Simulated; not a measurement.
# Li2ErTeO6, PBE +U: a self-consistent calculation at fixed positions

Program: an electronic-structure code (development build), plane waves with its own PAW datasets. The cell is a known structure type with other elements put in, at an estimated volume. It was generated, and needn't be a real material.

## Input

Lengths are in Å, energies in eV and positions fractional. Keys for the starting density, mixing and convergence are left out.

```yaml
crystal:
  lattice:
    - [2.60963687, 4.52002123, 0.0]
    - [-2.60963687, 4.52002123, 0.0]
    - [-2.60963687, 1.50667012, 4.65804953]
  atoms:
    - { symbol: Li, position: [0.286, 0.428, 0.858] }
    - { symbol: Li, position: [0.765, 0.47, 0.295] }
    - { symbol: Er, position: [0.0002, 0.9996, 0.0006], spin: 6.0 }
    - { symbol: Te, position: [0.4942, 0.0116, 0.4826] }
    - { symbol: O, position: [0.127, 0.162, 0.213] }
    - { symbol: O, position: [0.711, 0.914, 0.213] }
    - { symbol: O, position: [0.375, 0.498, 0.213] }
    - { symbol: O, position: [0.223, 0.16, 0.731] }
    - { symbol: O, position: [0.617, 0.492, 0.731] }
    - { symbol: O, position: [0.891, 0.886, 0.731] }
kpoints:
  mp_grid: { grid: [4, 5, 4], shift: [0.0, 0.0, 0.0] }
magnetization:
  spin_polarized: true
scf:
  occupations: { method: fermi_dirac }
  lower_state_search: "off"
hamiltonian:
  pseudopotentials: { kind: paw }
  xc: pbe
  hubbard:
    projectors: all-electron-ortho-atomic
    sites: [{ species: Er, l: f, u_eff: 3.8 }]
total_charge: 1
basis:
  ecutwfc: 420
```

## Result

- Free energy: -22889.3303 eV per cell, -2288.9330 eV per atom (its zero depends on the PAW datasets)
- Valence electrons: 79
- Spin: collinear
- Total spin moment of the cell: about 4.8 μB

Electrons near each atom are the smooth valence density's integral over a sphere (radii in Å: Li 1.40, Er 1.40, Te 1.40, O 0.95). The spheres may overlap, only waves up to 11 Å⁻¹ are summed, and the values aren't ionic charges. The spin moments are the program's own, from other spheres that don't overlap.

| Atom | Electrons | Spin moment, μB |
|---|---|---|
| Li 1 | 3.43 | 0.00 |
| Li 2 | 3.14 | 0.00 |
| Er 3 | 20.79 | 3.31 |
| Te 4 | 14.44 | 0.00 |
| O 5 | 5.72 | 0.17 |
| O 6 | 5.71 | 0.17 |
| O 7 | 5.71 | 0.17 |
| O 8 | 5.61 | 0.27 |
| O 9 | 5.61 | 0.27 |
| O 10 | 5.61 | 0.27 |

Eigenvalues of the Hubbard occupation matrices (spin up; spin down):

- Er 3 4f: 1.00 1.00 1.00 1.00 1.00 1.00 1.00; 0.00 0.24 0.25 0.25 0.99 0.99 1.00

Long-wave Fourier components of the smooth valence density, as its integral over the cell times exp(-iG·r), in electrons:

| h k l | d, Å | Re | Im |
|---|---|---|---|
| 0 0 1 | 4.658 | 8.42 | -1.52 |
| 0 1 1 | 4.301 | 5.14 | -1.15 |
| 1 1 0 | 4.301 | 5.14 | 1.15 |
| 1 0 0 | 4.301 | 5.14 | -1.15 |
| 1 1 1 | 3.795 | 26.5 | 5.02 |
| 0 1 0 | 3.795 | 26.5 | -5.02 |
| 1 0 -1 | 3.795 | 26.5 | -5.02 |
| 0 1 2 | 2.764 | 21.1 | 0.36 |
| 1 0 1 | 2.764 | 21.1 | 0.36 |
| 1 1 -1 | 2.764 | 21.1 | -0.36 |
| 1 2 1 | 2.610 | 13.2 | -0.39 |
| 2 1 0 | 2.610 | 13.2 | 0.39 |
| 1 -1 -1 | 2.610 | 13.2 | -0.38 |
| 0 1 -1 | 2.377 | 4.54 | 0.74 |

This state isn't known to be the ground state. An open f shell has many self-consistent states, and a run often ends in a higher one.
